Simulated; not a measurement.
# CaSe, PBE0 with spin-orbit coupling: a self-consistent calculation at fixed positions

Program: an electronic-structure code (development build), plane waves with its own PAW datasets. The cell matches entry 1010880 of the Crystallography Open Database, at 0.983 times its volume per atom.

## Input

Lengths are in Å, energies in eV and positions fractional. Keys for the starting density, mixing and convergence are left out.

```yaml
crystal:
  lattice:
    - [0.0, 2.938912, 2.938912]
    - [2.938912, 0.0, 2.938912]
    - [2.938912, 2.938912, 0.0]
  atoms:
    - { symbol: Ca, position: [0.0, 0.0, 0.0] }
    - { symbol: Se, position: [0.5, 0.5, 0.5] }
kpoints:
  mp_grid: { grid: [3, 3, 3], shift: [0, 0, 0] }
magnetization:
  noncollinear: true
  spin_orbit: true
scf:
  occupations: { method: fermi_dirac }
hamiltonian:
  pseudopotentials: { kind: paw_fr }
  xc: pbe0
basis:
  ecutwfc: 420
```

## Result

The hybrid ran on the mesh above. Its free energy and density were then corrected to a 5×5×5 mesh, by adding the change that a PBE run showed between the two meshes.

- Free energy: -7291.8239 eV per cell, -3645.9120 eV per atom (its zero depends on the PAW datasets)
- Valence electrons: 26
- k-points at the start of the run: 4
- Spin: spinor wavefunctions, with every site's spin moment under 0.01 μB

Electrons near each atom are the smooth valence density's integral over a sphere (radii in Å: Ca 1.40, Se 1.40). The spheres may overlap, only waves up to 11 Å⁻¹ are summed, and the values aren't ionic charges.

| Atom | Electrons |
|---|---|
| Ca 1 | 8.45 |
| Se 2 | 15.18 |

Long-wave Fourier components of the smooth valence density, as its integral over the cell times exp(-iG·r), in electrons:

| h k l | d, Å | Re | Im |
|---|---|---|---|
| 0 1 0 | 3.394 | -5.69 | 0.00 |
| 1 0 0 | 3.394 | -5.69 | 0.00 |
| 0 0 1 | 3.394 | -5.69 | 0.00 |
| 1 1 1 | 3.394 | -5.69 | 0.00 |
| 0 1 1 | 2.939 | 16.3 | 0.00 |
| 1 0 1 | 2.939 | 16.3 | 0.00 |
| 1 1 0 | 2.939 | 16.3 | 0.00 |
| 0 1 -1 | 2.078 | 11.8 | 0.00 |
| 1 0 -1 | 2.078 | 11.8 | 0.00 |
| 1 1 2 | 2.078 | 11.8 | 0.00 |
| 1 2 1 | 2.078 | 11.8 | 0.00 |
| 1 -1 0 | 2.078 | 11.8 | 0.00 |
| 2 1 1 | 2.078 | 11.8 | 0.00 |
| 0 2 1 | 1.772 | -3.83 | 0.00 |

This state isn't known to be the ground state.
